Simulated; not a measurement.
# OGe, HSE06: a self-consistent calculation at fixed positions

Program: an electronic-structure code (development build), plane waves with its own PAW datasets. The system is an isolated atom, molecule or cluster in a periodic box.

## Input

Lengths are in Å, energies in eV and positions fractional. Keys for the starting density, mixing and convergence are left out.

```yaml
crystal:
  lattice:
    - [12.762416, 0.0, 0.0]
    - [0.0, 12.762416, 0.0]
    - [0.0, 0.0, 12.762416]
  atoms:
    - { symbol: O, position: [0.5, 0.5, 0.42177593], spin: 0.5 }
    - { symbol: Ge, position: [0.5, 0.5, 0.57822407], spin: 0.5 }
kpoints:
  mp_grid: { grid: [1, 1, 1], shift: [0, 0, 0] }
magnetization:
  spin_polarized: true
scf:
  occupations: { method: fermi_dirac, width: 0.0126 }
hamiltonian:
  pseudopotentials: { kind: paw }
  xc: hse06
basis:
  ecutwfc: 420
total_charge: -1
```

## Result

- Free energy: -4861.1787 eV per cell, -2430.5894 eV per atom (its zero depends on the PAW datasets)
- Valence electrons: 21
- Spin: collinear
- Total spin moment of the cell: about 1.0 μB

Electrons near each atom are the smooth valence density's integral over a sphere (radii in Å: O 0.95, Ge 1.40). The spheres may overlap, only waves up to 11 Å⁻¹ are summed, and the values aren't ionic charges. The spin moments are the program's own, from other spheres that don't overlap.

| Atom | Electrons | Spin moment, μB |
|---|---|---|
| O 1 | 5.43 | 0.07 |
| Ge 2 | 12.58 | 0.10 |

Long-wave Fourier components of the smooth valence density, as its integral over the cell times exp(-iG·r), in electrons:

| h k l | d, Å | Re | Im |
|---|---|---|---|
| 0 0 1 | 12.762 | -17.9 | 3.51 |
| 0 1 0 | 12.762 | -20.3 | 0.00 |
| 1 0 0 | 12.762 | -20.3 | 0.00 |
| 0 1 1 | 9.024 | 17.3 | -3.36 |
| 0 1 -1 | 9.024 | 17.3 | 3.36 |
| 1 0 1 | 9.024 | 17.3 | -3.36 |
| 1 0 -1 | 9.024 | 17.3 | 3.36 |
| 1 1 0 | 9.024 | 19.8 | 0.00 |
| 1 -1 0 | 9.024 | 19.6 | 0.00 |
| 1 1 1 | 7.368 | -16.9 | 3.31 |
| 1 1 -1 | 7.368 | -16.9 | -3.31 |
| 1 -1 1 | 7.368 | -16.8 | 3.17 |
| 1 -1 -1 | 7.368 | -16.8 | -3.17 |
| 0 0 2 | 6.381 | 10.2 | -5.52 |

This state isn't known to be the ground state.
